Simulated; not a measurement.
# Be2, a composed functional: a self-consistent calculation at fixed positions

Program: an electronic-structure code (development build), plane waves with its own PAW datasets. The cell matches entry 9012013 of the Crystallography Open Database, at 1.023 times its volume per atom.

## Input

Lengths are in Å, energies in eV and positions fractional. Keys for the starting density, mixing and convergence are left out.

```yaml
crystal:
  lattice:
    - [1.154721, 2.000036, 0.0]
    - [-1.154721, 2.000036, 0.0]
    - [0.0, 0.0, 3.618661]
  atoms:
    - { symbol: Be, position: [0.33333, 0.33334, 0.25] }
    - { symbol: Be, position: [0.66666, 0.66667, 0.75] }
kpoints:
  mp_grid: { grid: [9, 9, 5], shift: [0.0, 0.0, 0.0] }
magnetization:
  spin_polarized: false
scf:
  occupations: { method: fermi_dirac }
  lower_state_search: "off"
hamiltonian:
  pseudopotentials: { kind: paw }
  xc: { exchange: r2scan, correlation: pbe }
basis:
  ecutwfc: 500
```

## Result

- Free energy: -186.7739 eV per cell, -93.3870 eV per atom (its zero depends on the PAW datasets)
- Energy extrapolated to zero smearing: -186.7719 eV per cell
- Valence electrons: 4
- k-points at the start of the run: 36
- Spin: not polarised

Electrons near each atom are the smooth valence density's integral over a sphere (radii in Å: Be 1.31). The spheres may overlap, only waves up to 11 Å⁻¹ are summed, and the values aren't ionic charges.

| Atom | Electrons |
|---|---|
| Be 1 | 2.27 |
| Be 2 | 2.27 |

Long-wave Fourier components of the smooth valence density, as its integral over the cell times exp(-iG·r), in electrons:

| h k l | d, Å | Re | Im |
|---|---|---|---|
| 1 1 0 | 2.000 | -0.08 | 0.00 |
| 0 1 0 | 2.000 | -0.08 | 0.00 |
| 1 0 0 | 2.000 | -0.08 | 0.00 |
| 0 0 2 | 1.809 | 0.10 | 0.00 |
| 1 1 1 | 1.750 | -0.11 | 0.00 |
| 1 1 -1 | 1.750 | 0.11 | 0.00 |
| 0 1 1 | 1.750 | 0.11 | 0.00 |
| 0 1 -1 | 1.750 | -0.11 | 0.00 |
| 1 0 1 | 1.750 | 0.11 | 0.00 |
| 1 0 -1 | 1.750 | -0.11 | 0.00 |
| 1 1 2 | 1.342 | -0.04 | 0.00 |
| 1 1 -2 | 1.342 | -0.04 | 0.00 |
| 0 1 2 | 1.342 | -0.04 | 0.00 |
| 0 1 -2 | 1.342 | -0.04 | 0.00 |

This state isn't known to be the ground state.
